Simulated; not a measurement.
# S6Tl6B2, a composed functional: a self-consistent calculation at fixed positions

Program: an electronic-structure code (development build), plane waves with its own PAW datasets. The cell is strained, with displaced atoms. It was generated, and needn't be a real material.

## Input

Lengths are in Å, energies in eV and positions fractional. Keys for the starting density, mixing and convergence are left out.

```yaml
crystal:
  lattice:
    - [5.63611, -0.107295, 0.039937]
    - [-0.191157, 9.861912, 0.142687]
    - [-0.930902, 0.116077, 6.76211]
  atoms:
    - { symbol: S, position: [0.672323, 0.236777, 0.467765] }
    - { symbol: S, position: [0.327994, 0.7506, 0.564944] }
    - { symbol: Tl, position: [0.730515, 0.565113, 0.329393] }
    - { symbol: Tl, position: [0.233593, 0.087451, 0.661251] }
    - { symbol: Tl, position: [0.249072, 0.446038, 0.671347] }
    - { symbol: Tl, position: [0.712769, 0.96364, 0.31258] }
    - { symbol: B, position: [0.40732, 0.233609, 0.24735] }
    - { symbol: B, position: [0.618465, 0.741503, 0.758012] }
    - { symbol: S, position: [0.273304, 0.065058, 0.178301] }
    - { symbol: S, position: [0.754538, 0.57773, 0.877265] }
    - { symbol: S, position: [0.75854, 0.90974, 0.820333] }
    - { symbol: S, position: [0.253169, 0.415569, 0.146388] }
    - { symbol: Tl, position: [0.862364, 0.249665, 0.98065] }
    - { symbol: Tl, position: [0.185977, 0.756512, 0.016968] }
kpoints:
  mp_grid: { grid: [3, 2, 3], shift: [0.0, 0.5, 0.0] }
magnetization:
  spin_polarized: false
scf:
  occupations: { method: gaussian, width: 0.0514 }
  lower_state_search: "off"
hamiltonian:
  pseudopotentials: { kind: paw }
  xc: { exchange: { pbe: 0.85, b88: 0.15 }, correlation: lda }
basis:
  ecutwfc: 420
```

## Result

- Free energy: -75121.5935 eV per cell, -5365.8281 eV per atom (its zero depends on the PAW datasets)
- Energy extrapolated to zero smearing: -75121.5935 eV per cell
- Valence electrons: 120
- k-points at the start of the run: 9
- Spin: not polarised

Electrons near each atom are the smooth valence density's integral over a sphere (radii in Å: S 1.32, Tl 1.40, B 1.15). The spheres may overlap, only waves up to 11 Å⁻¹ are summed, and the values aren't ionic charges.

| Atom | Electrons |
|---|---|
| S 1 | 5.34 |
| S 2 | 5.32 |
| Tl 3 | 11.15 |
| Tl 4 | 11.14 |
| Tl 5 | 11.16 |
| Tl 6 | 11.22 |
| B 7 | 2.81 |
| B 8 | 2.95 |
| S 9 | 5.48 |
| S 10 | 5.39 |
| S 11 | 5.44 |
| S 12 | 5.29 |
| Tl 13 | 11.19 |
| Tl 14 | 11.18 |

Long-wave Fourier components of the smooth valence density, as the integral over the cell of the density times exp(-iG·r), in electrons:

| h k l | d, Å | Re | Im |
|---|---|---|---|
| 0 1 0 | 9.853 | 0.82 | -2.11 |
| 0 0 1 | 6.766 | 2.98 | -0.09 |
| 0 1 1 | 5.656 | -0.34 | -0.10 |
| 1 0 0 | 5.586 | -0.23 | -1.57 |
| 0 1 -1 | 5.503 | -2.11 | 4.96 |
| 1 -1 0 | 4.933 | 0.29 | 4.20 |
| 0 2 0 | 4.927 | 4.73 | -4.98 |
| 1 1 0 | 4.790 | -1.94 | -2.59 |
| 1 0 -1 | 4.609 | -2.85 | -4.83 |
| 1 -1 -1 | 4.254 | -4.22 | -2.85 |
| 1 1 -1 | 4.099 | 7.16 | -2.98 |
| 1 0 1 | 4.059 | 29.6 | 4.85 |
| 0 2 1 | 4.039 | -18.5 | -0.60 |
| 0 2 -1 | 3.928 | -15.7 | 9.23 |

This state isn't known to be the ground state.
